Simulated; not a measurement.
# O6Ti2Co2, r2SCAN +U: a self-consistent calculation at fixed positions

Program: an electronic-structure code (development build), plane waves with its own PAW datasets. The cell is a slab in vacuum. It was generated, and needn't be a real material.

## Input

Lengths are in Å, energies in eV and positions fractional. Keys for the starting density, mixing and convergence are left out.

```yaml
crystal:
  lattice:
    - [5.560715, 0.0, 0.0]
    - [0.99609, 7.469858, 0.0]
    - [0.0, 0.0, 13.115966]
  atoms:
    - { symbol: O, position: [0.286343, 0.323021, 0.043898] }
    - { symbol: O, position: [0.619637, 0.027687, 0.03297] }
    - { symbol: O, position: [0.923258, 0.69193, 0.053713] }
    - { symbol: O, position: [0.081791, 0.032969, 0.100577] }
    - { symbol: O, position: [0.784628, 0.354305, 0.112056] }
    - { symbol: O, position: [0.492974, 0.650656, 0.088771] }
    - { symbol: Ti, position: [0.765113, 0.62402, 0.164714], spin: 1.0 }
    - { symbol: Ti, position: [0.119255, 0.25307, 0.167567], spin: 1.0 }
    - { symbol: Co, position: [0.135337, 0.780236, 0.166673], spin: 3.0 }
    - { symbol: Co, position: [0.72064, 0.096097, 0.185549], spin: 3.0 }
kpoints:
  mp_grid: { grid: [3, 3, 1], shift: [0.5, 0.0, 0.0] }
magnetization:
  spin_polarized: true
scf:
  occupations: { method: fermi_dirac, width: 0.1253 }
hamiltonian:
  pseudopotentials: { kind: paw }
  xc: r2scan
  hubbard:
    projectors: all-electron-ortho-atomic
    sites:
      - { species: Co, l: d, u_eff: 5.12 }
      - { species: Ti, l: d, u_eff: 6.35 }
basis:
  ecutwfc: 500
```

## Result

- Free energy: -18658.1516 eV per cell, -1865.8152 eV per atom (its zero depends on the PAW datasets)
- Energy extrapolated to zero smearing: -18658.1183 eV per cell
- Valence electrons: 94
- k-points at the start of the run: 5
- Spin: collinear
- Total spin moment of the cell: about -2.0 μB

Electrons near each atom are the smooth valence density's integral over a sphere (radii in Å: O 0.95, Ti 1.40, Co 1.39). The spheres may overlap, only waves up to 11 Å⁻¹ are summed, and the values aren't ionic charges. The spin moments are the program's own, from other spheres that don't overlap.

| Atom | Electrons | Spin moment, μB |
|---|---|---|
| O 1 | 5.30 | -1.08 |
| O 2 | 5.13 | -1.56 |
| O 3 | 5.59 | 0.04 |
| O 4 | 5.61 | -0.18 |
| O 5 | 5.57 | -0.15 |
| O 6 | 5.56 | -0.01 |
| Ti 7 | 11.54 | 0.04 |
| Ti 8 | 11.07 | 0.72 |
| Co 9 | 16.01 | 2.61 |
| Co 10 | 15.84 | -2.69 |

Long-wave Fourier components of the smooth valence density, as the integral over the cell of the density times exp(-iG·r), in electrons:

| h k l | d, Å | Re | Im |
|---|---|---|---|
| 0 0 1 | 13.116 | 58.2 | -64.4 |
| 0 1 0 | 7.470 | 8.09 | 1.70 |
| 0 0 2 | 6.558 | -8.71 | -67.8 |
| 0 1 1 | 6.491 | 4.09 | -5.50 |
| 0 1 -1 | 6.491 | 1.18 | 8.55 |
| 1 0 0 | 5.512 | 15.6 | 10.0 |
| 1 0 1 | 5.082 | 15.7 | -9.67 |
| 1 0 -1 | 5.082 | -0.80 | 18.5 |
| 0 1 2 | 4.928 | -2.69 | -3.54 |
| 0 1 -2 | 4.928 | -8.83 | 3.73 |
| 1 1 0 | 4.745 | 4.80 | 7.43 |
| 1 1 1 | 4.462 | 3.71 | -4.63 |
| 1 1 -1 | 4.462 | -3.99 | 11.8 |
| 0 0 3 | 4.372 | -40.1 | -21.5 |

This state isn't known to be the ground state.
